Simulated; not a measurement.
# O6Cl2Co2Sr4, a composed functional: a self-consistent calculation at fixed positions

Program: an electronic-structure code (development build), plane waves with its own PAW datasets. The cell is strained, with displaced atoms. It was generated, and needn't be a real material.

## Input

Lengths are in Å, energies in eV and positions fractional. Keys for the starting density, mixing and convergence are left out.

```yaml
crystal:
  lattice:
    - [3.922012, -0.065703, -0.010574]
    - [-0.065703, 3.912573, -0.030137]
    - [-0.038714, -0.110345, 14.405175]
  atoms:
    - { symbol: O, position: [0.271444, 0.728759, 0.221168] }
    - { symbol: O, position: [0.73479, 0.234971, 0.23354] }
    - { symbol: O, position: [0.724232, 0.267495, 0.77395] }
    - { symbol: O, position: [0.229073, 0.75638, 0.775803] }
    - { symbol: Cl, position: [0.277677, 0.275497, 0.42145] }
    - { symbol: Cl, position: [0.767957, 0.79834, 0.588646] }
    - { symbol: Co, position: [0.287573, 0.208518, 0.19925] }
    - { symbol: Co, position: [0.784889, 0.760399, 0.797321] }
    - { symbol: Sr, position: [0.751784, 0.72093, 0.094663] }
    - { symbol: Sr, position: [0.249266, 0.25133, 0.90148] }
    - { symbol: O, position: [0.275644, 0.21522, 0.073055] }
    - { symbol: O, position: [0.713198, 0.742078, 0.931454] }
    - { symbol: Sr, position: [0.761325, 0.754531, 0.335309] }
    - { symbol: Sr, position: [0.238543, 0.259281, 0.657755] }
kpoints:
  mp_grid: { grid: [5, 5, 2], shift: [0.5, 0.5, 0.5] }
magnetization:
  spin_polarized: false
scf:
  occupations: { method: fermi_dirac }
  lower_state_search: "off"
hamiltonian:
  pseudopotentials: { kind: paw }
  xc:
    exchange: { pbe: { weight: 1.0, kappa: 0.875, mu: 0.1092 } }
    correlation: lda
basis:
  ecutwfc: 420
```

## Result

- Free energy: -29856.7613 eV per cell, -2132.6258 eV per atom (its zero depends on the PAW datasets)
- Energy extrapolated to zero smearing: -29856.6904 eV per cell
- Valence electrons: 124
- k-points at the start of the run: 25
- Spin: not polarised

Electrons near each atom are the smooth valence density's integral over a sphere (radii in Å: O 0.95, Cl 1.28, Co 1.39, Sr 1.40). The spheres may overlap, only waves up to 11 Å⁻¹ are summed, and the values aren't ionic charges.

| Atom | Electrons |
|---|---|
| O 1 | 5.67 |
| O 2 | 5.68 |
| O 3 | 5.64 |
| O 4 | 5.70 |
| Cl 5 | 6.27 |
| Cl 6 | 6.30 |
| Co 7 | 17.47 |
| Co 8 | 17.30 |
| Sr 9 | 8.12 |
| Sr 10 | 8.10 |
| O 11 | 5.64 |
| O 12 | 5.60 |
| Sr 13 | 8.12 |
| Sr 14 | 8.10 |

Long-wave Fourier components of the smooth valence density, as its integral over the cell times exp(-iG·r), in electrons:

| h k l | d, Å | Re | Im |
|---|---|---|---|
| 0 0 1 | 14.404 | 18.2 | 0.28 |
| 0 0 2 | 7.202 | -36.0 | -0.99 |
| 0 0 3 | 4.801 | -20.0 | 0.04 |
| 1 0 0 | 3.920 | -2.92 | 0.06 |
| 0 1 0 | 3.911 | 4.13 | 0.33 |
| 0 1 -1 | 3.789 | 18.6 | 3.01 |
| 1 0 -1 | 3.788 | 15.3 | -7.72 |
| 1 0 1 | 3.777 | -19.8 | 7.13 |
| 0 1 1 | 3.759 | -17.2 | -1.03 |
| 0 0 4 | 3.601 | 3.44 | -0.43 |
| 0 1 -2 | 3.459 | 11.9 | 2.09 |
| 1 0 -2 | 3.452 | 14.9 | -3.52 |
| 1 0 2 | 3.435 | -15.7 | 1.37 |
| 0 1 2 | 3.414 | -17.1 | -3.83 |

This state isn't known to be the ground state.
